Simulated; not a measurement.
# PbRb2P6, PBE: a self-consistent calculation at fixed positions

Program: an electronic-structure code (development build), plane waves with its own PAW datasets. The cell is a known structure type with other elements put in, at an estimated volume. It was generated, and needn't be a real material.

## Input

Lengths are in Å, energies in eV and positions fractional. Keys for the starting density, mixing and convergence are left out.

```yaml
crystal:
  lattice:
    - [0.0, 4.86834, 4.86834]
    - [4.86834, 0.0, 4.86834]
    - [4.86834, 4.86834, 0.0]
  atoms:
    - { symbol: Pb, position: [0.0, 0.0, 0.0] }
    - { symbol: Rb, position: [0.25, 0.25, 0.25] }
    - { symbol: Rb, position: [0.75, 0.75, 0.75] }
    - { symbol: P, position: [0.755, 0.245, 0.245] }
    - { symbol: P, position: [0.245, 0.755, 0.245] }
    - { symbol: P, position: [0.245, 0.755, 0.755] }
    - { symbol: P, position: [0.755, 0.245, 0.755] }
    - { symbol: P, position: [0.245, 0.245, 0.755] }
    - { symbol: P, position: [0.755, 0.755, 0.245] }
kpoints:
  mp_grid: { grid: [3, 3, 3], shift: [0.0, 0.0, 0.0] }
magnetization:
  spin_polarized: false
scf:
  occupations: { method: fermi_dirac, width: 0.0416 }
  lower_state_search: "off"
hamiltonian:
  pseudopotentials: { kind: paw }
  xc: pbe
basis:
  ecutwfc: 420
```

## Result

- Free energy: -22964.2132 eV per cell, -2551.5792 eV per atom (its zero depends on the PAW datasets)
- Energy extrapolated to zero smearing: -22964.1756 eV per cell
- Valence electrons: 62
- k-points at the start of the run: 4
- Spin: not polarised

Electrons near each atom are the smooth valence density's integral over a sphere (radii in Å: Pb 1.40, Rb 1.40, P 1.39). The spheres may overlap, only waves up to 11 Å⁻¹ are summed, and the values aren't ionic charges.

| Atom | Electrons |
|---|---|
| Pb 1 | 12.79 |
| Rb 2 | 7.51 |
| Rb 3 | 7.51 |
| P 4 | 4.16 |
| P 5 | 4.16 |
| P 6 | 4.16 |
| P 7 | 4.16 |
| P 8 | 4.16 |
| P 9 | 4.16 |

Long-wave Fourier components of the smooth valence density, as its integral over the cell times exp(-iG·r), in electrons:

| h k l | d, Å | Re | Im |
|---|---|---|---|
| 0 0 1 | 5.622 | 12.0 | 0.00 |
| 0 1 0 | 5.622 | 12.0 | 0.00 |
| 1 0 0 | 5.622 | 12.0 | 0.00 |
| 1 1 1 | 5.622 | 12.0 | 0.00 |
| 0 1 1 | 4.868 | 4.44 | 0.00 |
| 1 0 1 | 4.868 | 4.44 | 0.00 |
| 1 1 0 | 4.868 | 4.44 | 0.00 |
| 0 1 -1 | 3.442 | 13.7 | 0.00 |
| 1 0 -1 | 3.442 | 13.7 | 0.00 |
| 1 1 2 | 3.442 | 13.7 | 0.00 |
| 1 2 1 | 3.442 | 13.7 | 0.00 |
| 1 -1 0 | 3.442 | 13.7 | 0.00 |
| 2 1 1 | 3.442 | 13.7 | 0.00 |
| 0 1 2 | 2.936 | 7.18 | 0.00 |

This state isn't known to be the ground state.
